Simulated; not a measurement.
# O4F8Sn8, r2SCAN: a self-consistent calculation at fixed positions

Program: an electronic-structure code (development build), plane waves with its own PAW datasets. The cell is strained, with displaced atoms. It was generated, and needn't be a real material.

## Input

Lengths are in Å, energies in eV and positions fractional. Keys for the starting density, mixing and convergence are left out.

```yaml
crystal:
  lattice:
    - [4.648768, 3.965188, 0.150713]
    - [3.945169, -3.770591, 5.17672]
    - [5.131873, -3.905982, -5.12345]
  atoms:
    - { symbol: O, position: [0.39748, 0.84891, 0.54879] }
    - { symbol: O, position: [0.387465, 0.348475, 0.046164] }
    - { symbol: O, position: [0.600326, 0.655991, 0.959817] }
    - { symbol: O, position: [0.609443, 0.154434, 0.457803] }
    - { symbol: F, position: [0.8539, 0.849094, 0.642837] }
    - { symbol: F, position: [0.850722, 0.34151, 0.152419] }
    - { symbol: F, position: [0.497017, 0.975977, 0.173343] }
    - { symbol: F, position: [0.513256, 0.464746, 0.671185] }
    - { symbol: F, position: [0.152418, 0.658071, 0.85197] }
    - { symbol: F, position: [0.147101, 0.152645, 0.356229] }
    - { symbol: F, position: [0.49305, 0.526421, 0.328283] }
    - { symbol: F, position: [0.495931, 0.025888, 0.825819] }
    - { symbol: Sn, position: [0.293039, 0.600418, 0.102861] }
    - { symbol: Sn, position: [0.299972, 0.102082, 0.60339] }
    - { symbol: Sn, position: [0.703502, 0.897022, 0.400306] }
    - { symbol: Sn, position: [0.703259, 0.40469, 0.898247] }
    - { symbol: Sn, position: [0.214206, 0.617092, 0.595593] }
    - { symbol: Sn, position: [0.21935, 0.115343, 0.098279] }
    - { symbol: Sn, position: [0.781234, 0.882693, 0.896081] }
    - { symbol: Sn, position: [0.791525, 0.383425, 0.39425] }
kpoints:
  mp_grid: { grid: [3, 3, 3], shift: [0.0, 0.0, 0.0] }
magnetization:
  spin_polarized: false
scf:
  occupations: { method: fermi_dirac, width: 0.1424 }
  lower_state_search: "off"
hamiltonian:
  pseudopotentials: { kind: paw }
  xc: r2scan
basis:
  ecutwfc: 500
```

## Result

- Free energy: -57067.4588 eV per cell, -2853.3729 eV per atom (its zero depends on the PAW datasets)
- Energy extrapolated to zero smearing: -57067.4588 eV per cell
- Valence electrons: 192
- k-points at the start of the run: 14
- Spin: not polarised

Electrons near each atom are the smooth valence density's integral over a sphere (radii in Å: O 0.95, F 0.96, Sn 1.40). The spheres may overlap, only waves up to 11 Å⁻¹ are summed, and the values aren't ionic charges.

| Atom | Electrons |
|---|---|
| O 1 | 5.77 |
| O 2 | 5.77 |
| O 3 | 5.78 |
| O 4 | 5.76 |
| F 5 | 6.75 |
| F 6 | 6.76 |
| F 7 | 6.75 |
| F 8 | 6.73 |
| F 9 | 6.73 |
| F 10 | 6.73 |
| F 11 | 6.74 |
| F 12 | 6.75 |
| Sn 13 | 12.25 |
| Sn 14 | 12.24 |
| Sn 15 | 12.21 |
| Sn 16 | 12.19 |
| Sn 17 | 12.10 |
| Sn 18 | 12.23 |
| Sn 19 | 12.22 |
| Sn 20 | 12.23 |

Long-wave Fourier components of the smooth valence density, as the integral over the cell of the density times exp(-iG·r), in electrons:

| h k l | d, Å | Re | Im |
|---|---|---|---|
| 0 0 1 | 8.079 | -0.71 | -0.26 |
| 0 1 0 | 7.433 | 0.24 | 0.02 |
| 1 0 0 | 6.027 | -31.5 | -0.41 |
| 0 1 1 | 5.845 | -31.5 | 1.47 |
| 1 0 1 | 5.193 | -1.24 | -1.81 |
| 0 1 -1 | 5.159 | 8.81 | -0.95 |
| 1 1 0 | 4.854 | -0.74 | -0.34 |
| 1 1 1 | 4.572 | -19.9 | -1.32 |
| 1 0 -1 | 4.535 | -0.21 | -0.08 |
| 1 -1 0 | 4.525 | -0.71 | -0.25 |
| 0 0 2 | 4.039 | 20.2 | -0.23 |
| 1 -1 1 | 3.999 | 20.6 | 0.35 |
| 1 -1 -1 | 3.899 | -3.74 | -0.84 |
| 1 1 -1 | 3.844 | 23.4 | -0.41 |

This state isn't known to be the ground state.
